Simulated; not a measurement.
# Tl3AsSb3, r2SCAN: a self-consistent calculation at fixed positions

Program: an electronic-structure code (development build), plane waves with its own PAW datasets. The cell is a known structure type with other elements put in, then strained and with its atoms displaced. It was generated, and needn't be a real material.

## Input

Lengths are in Å, energies in eV and positions fractional. Keys for the starting density, mixing and convergence are left out.

```yaml
crystal:
  lattice:
    - [6.268869, 0.022093, -0.275739]
    - [-1.693006, 5.938746, -0.074092]
    - [-1.96798, -2.382033, 5.794988]
  atoms:
    - { symbol: Tl, position: [0.005046, 0.999193, 0.612718] }
    - { symbol: Tl, position: [0.609307, 0.992802, 0.985697] }
    - { symbol: Tl, position: [0.996267, 0.608831, 0.988538] }
    - { symbol: As, position: [0.456918, 0.459203, 0.444406] }
    - { symbol: Sb, position: [0.425674, 0.440435, 0.081353] }
    - { symbol: Sb, position: [0.062547, 0.437483, 0.429861] }
    - { symbol: Sb, position: [0.427669, 0.070749, 0.427228] }
kpoints:
  mp_grid: { grid: [4, 4, 3], shift: [0.5, 0.0, 0.0] }
magnetization:
  spin_polarized: false
scf:
  occupations: { method: methfessel_paxton, width: 0.0592 }
  lower_state_search: "off"
hamiltonian:
  pseudopotentials: { kind: paw }
  xc: r2scan
basis:
  ecutwfc: 500
```

## Result

- Free energy: -58735.1311 eV per cell, -8390.7330 eV per atom (its zero depends on the PAW datasets)
- Energy extrapolated to zero smearing: -58735.1315 eV per cell
- Valence electrons: 99
- k-points at the start of the run: 24
- Spin: not polarised

Electrons near each atom are the smooth valence density's integral over a sphere (radii in Å: Tl 1.40, As 1.40, Sb 1.40). The spheres may overlap, only waves up to 11 Å⁻¹ are summed, and the values aren't ionic charges.

| Atom | Electrons |
|---|---|
| Tl 1 | 11.23 |
| Tl 2 | 11.21 |
| Tl 3 | 11.24 |
| As 4 | 14.63 |
| Sb 5 | 13.24 |
| Sb 6 | 13.14 |
| Sb 7 | 13.19 |

Long-wave Fourier components of the smooth valence density, as its integral over the cell times exp(-iG·r), in electrons:

| h k l | d, Å | Re | Im |
|---|---|---|---|
| 0 0 1 | 5.642 | -11.0 | -12.9 |
| 0 1 0 | 5.431 | -11.7 | -10.8 |
| 1 0 0 | 5.402 | -10.5 | -12.7 |
| 1 0 -1 | 5.249 | 4.93 | -1.87 |
| 0 1 -1 | 5.081 | 4.70 | -1.78 |
| 1 -1 0 | 4.956 | 3.62 | 0.20 |
| 1 -1 -1 | 3.798 | -8.50 | 0.18 |
| 1 1 -1 | 3.751 | -9.28 | 5.20 |
| 1 -1 1 | 3.653 | -7.93 | 3.15 |
| 0 1 1 | 3.299 | -8.41 | 24.6 |
| 1 0 1 | 3.243 | -8.82 | 23.5 |
| 1 1 0 | 3.234 | -7.91 | 21.0 |
| 1 0 -2 | 3.144 | -12.0 | 2.21 |
| 0 1 -2 | 3.066 | -13.7 | 2.16 |

This state isn't known to be the ground state.
